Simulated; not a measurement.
# Cl10V2, PBE: a self-consistent calculation at fixed positions

Program: an electronic-structure code (development build), plane waves with its own PAW datasets. The cell is a known structure type with other elements put in, then strained and with its atoms displaced. It was generated, and needn't be a real material.

## Input

Lengths are in Å, energies in eV and positions fractional. Keys for the starting density, mixing and convergence are left out.

```yaml
crystal:
  lattice:
    - [3.791791, 5.375877, 0.007996]
    - [3.829552, -5.402393, -0.004376]
    - [2.119271, -0.016172, -7.65155]
  atoms:
    - { symbol: Cl, position: [0.267363, 0.729655, 0.746352] }
    - { symbol: Cl, position: [0.705064, 0.273867, 0.246461] }
    - { symbol: Cl, position: [0.394084, 0.222938, 0.700606] }
    - { symbol: Cl, position: [0.719572, 0.565142, 0.811485] }
    - { symbol: Cl, position: [0.627512, 0.773523, 0.368288] }
    - { symbol: Cl, position: [0.236289, 0.352835, 0.16298] }
    - { symbol: Cl, position: [0.105032, 0.847582, 0.450371] }
    - { symbol: Cl, position: [0.184274, 0.907134, 0.060885] }
    - { symbol: Cl, position: [0.883887, 0.136941, 0.564344] }
    - { symbol: Cl, position: [0.830675, 0.079358, 0.942927] }
    - { symbol: V, position: [0.071309, 0.915866, 0.778784] }
    - { symbol: V, position: [0.902849, 0.115128, 0.229808] }
kpoints:
  mp_grid: { grid: [3, 3, 3], shift: [0.0, 0.0, 0.5] }
magnetization:
  spin_polarized: false
scf:
  occupations: { method: fermi_dirac }
  lower_state_search: "off"
hamiltonian:
  pseudopotentials: { kind: paw }
  xc: pbe
basis:
  ecutwfc: 420
```

## Result

- Free energy: -16627.9271 eV per cell, -1385.6606 eV per atom (its zero depends on the PAW datasets)
- Energy extrapolated to zero smearing: -16627.8743 eV per cell
- Valence electrons: 96
- k-points at the start of the run: 14
- Spin: not polarised

Electrons near each atom are the smooth valence density's integral over a sphere (radii in Å: Cl 1.28, V 1.40). The spheres may overlap, only waves up to 11 Å⁻¹ are summed, and the values aren't ionic charges.

| Atom | Electrons |
|---|---|
| Cl 1 | 6.22 |
| Cl 2 | 6.35 |
| Cl 3 | 6.12 |
| Cl 4 | 6.07 |
| Cl 5 | 6.11 |
| Cl 6 | 6.17 |
| Cl 7 | 6.06 |
| Cl 8 | 6.12 |
| Cl 9 | 6.09 |
| Cl 10 | 6.16 |
| V 11 | 12.12 |
| V 12 | 12.64 |

Long-wave Fourier components of the smooth valence density, as the integral over the cell of the density times exp(-iG·r), in electrons:

| h k l | d, Å | Re | Im |
|---|---|---|---|
| 0 0 1 | 7.652 | 2.94 | 2.21 |
| 0 1 0 | 6.087 | 26.7 | -3.16 |
| 1 0 0 | 6.053 | 22.0 | 1.95 |
| 1 -1 0 | 5.389 | 10.2 | -0.78 |
| 0 1 1 | 5.382 | -14.1 | -3.81 |
| 1 0 1 | 5.349 | 15.0 | -3.29 |
| 1 -1 -1 | 4.411 | -20.5 | -3.98 |
| 1 -1 1 | 4.401 | 22.6 | 1.41 |
| 0 1 -1 | 4.319 | 14.2 | -3.37 |
| 1 0 -1 | 4.311 | -7.93 | -1.78 |
| 0 0 2 | 3.826 | -22.7 | 0.82 |
| 1 1 1 | 3.720 | 1.90 | 1.79 |
| 1 1 0 | 3.673 | 31.0 | -0.77 |
| 0 1 2 | 3.622 | -15.6 | 5.98 |

This state isn't known to be the ground state.
